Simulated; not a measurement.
# Hg2GeRb4, r2SCAN: a self-consistent calculation at fixed positions

Program: an electronic-structure code (development build), plane waves with its own PAW datasets. The cell is disordered. It was generated, and needn't be a real material.

## Input

Lengths are in Å, energies in eV and positions fractional. Keys for the starting density, mixing and convergence are left out.

```yaml
crystal:
  lattice:
    - [7.41733, 0.377615, -0.722174]
    - [0.065352, 6.330143, -0.056563]
    - [0.363235, -0.859801, 6.300822]
  atoms:
    - { symbol: Hg, position: [0.852397, 0.882296, 0.974522] }
    - { symbol: Ge, position: [0.145437, 0.98748, 0.764558] }
    - { symbol: Rb, position: [0.439294, 0.585665, 0.535683] }
    - { symbol: Rb, position: [0.694759, 0.398236, 0.017079] }
    - { symbol: Rb, position: [0.962157, 0.530903, 0.552133] }
    - { symbol: Rb, position: [0.69788, 0.042749, 0.45917] }
    - { symbol: Hg, position: [0.184329, 0.615392, 0.031653] }
kpoints:
  mp_grid: { grid: [3, 3, 3], shift: [0.0, 0.0, 0.0] }
magnetization:
  spin_polarized: false
scf:
  occupations: { method: methfessel_paxton, width: 0.0685 }
  lower_state_search: "off"
hamiltonian:
  pseudopotentials: { kind: paw }
  xc: r2scan
basis:
  ecutwfc: 500
```

## Result

- Free energy: -45068.7234 eV per cell, -6438.3891 eV per atom (its zero depends on the PAW datasets)
- Energy extrapolated to zero smearing: -45068.7233 eV per cell
- Valence electrons: 90
- k-points at the start of the run: 14
- Spin: not polarised

Electrons near each atom are the smooth valence density's integral over a sphere (radii in Å: Hg 1.40, Ge 1.40, Rb 1.40). The spheres may overlap, only waves up to 11 Å⁻¹ are summed, and the values aren't ionic charges.

| Atom | Electrons |
|---|---|
| Hg 1 | 18.63 |
| Ge 2 | 12.62 |
| Rb 3 | 7.47 |
| Rb 4 | 7.48 |
| Rb 5 | 7.49 |
| Rb 6 | 7.48 |
| Hg 7 | 18.55 |

Long-wave Fourier components of the smooth valence density, as its integral over the cell times exp(-iG·r), in electrons:

| h k l | d, Å | Re | Im |
|---|---|---|---|
| 1 0 0 | 7.442 | 21.9 | 0.61 |
| 0 0 1 | 6.300 | 22.9 | 13.4 |
| 0 1 0 | 6.256 | 0.72 | 23.8 |
| 1 1 0 | 4.926 | 16.3 | 24.9 |
| 1 0 -1 | 4.900 | 10.0 | -10.6 |
| 0 1 -1 | 4.789 | 3.64 | 3.20 |
| 1 0 1 | 4.722 | 22.8 | 7.31 |
| 1 -1 0 | 4.662 | 0.72 | 1.64 |
| 1 1 -1 | 4.164 | -1.66 | 16.0 |
| 0 1 1 | 4.156 | -1.11 | 26.3 |
| 1 -1 1 | 3.903 | 15.0 | 7.80 |
| 2 0 0 | 3.721 | -16.7 | -7.71 |
| 1 1 1 | 3.648 | 17.4 | 25.3 |
| 1 -1 -1 | 3.610 | -5.61 | -13.4 |

This state isn't known to be the ground state.
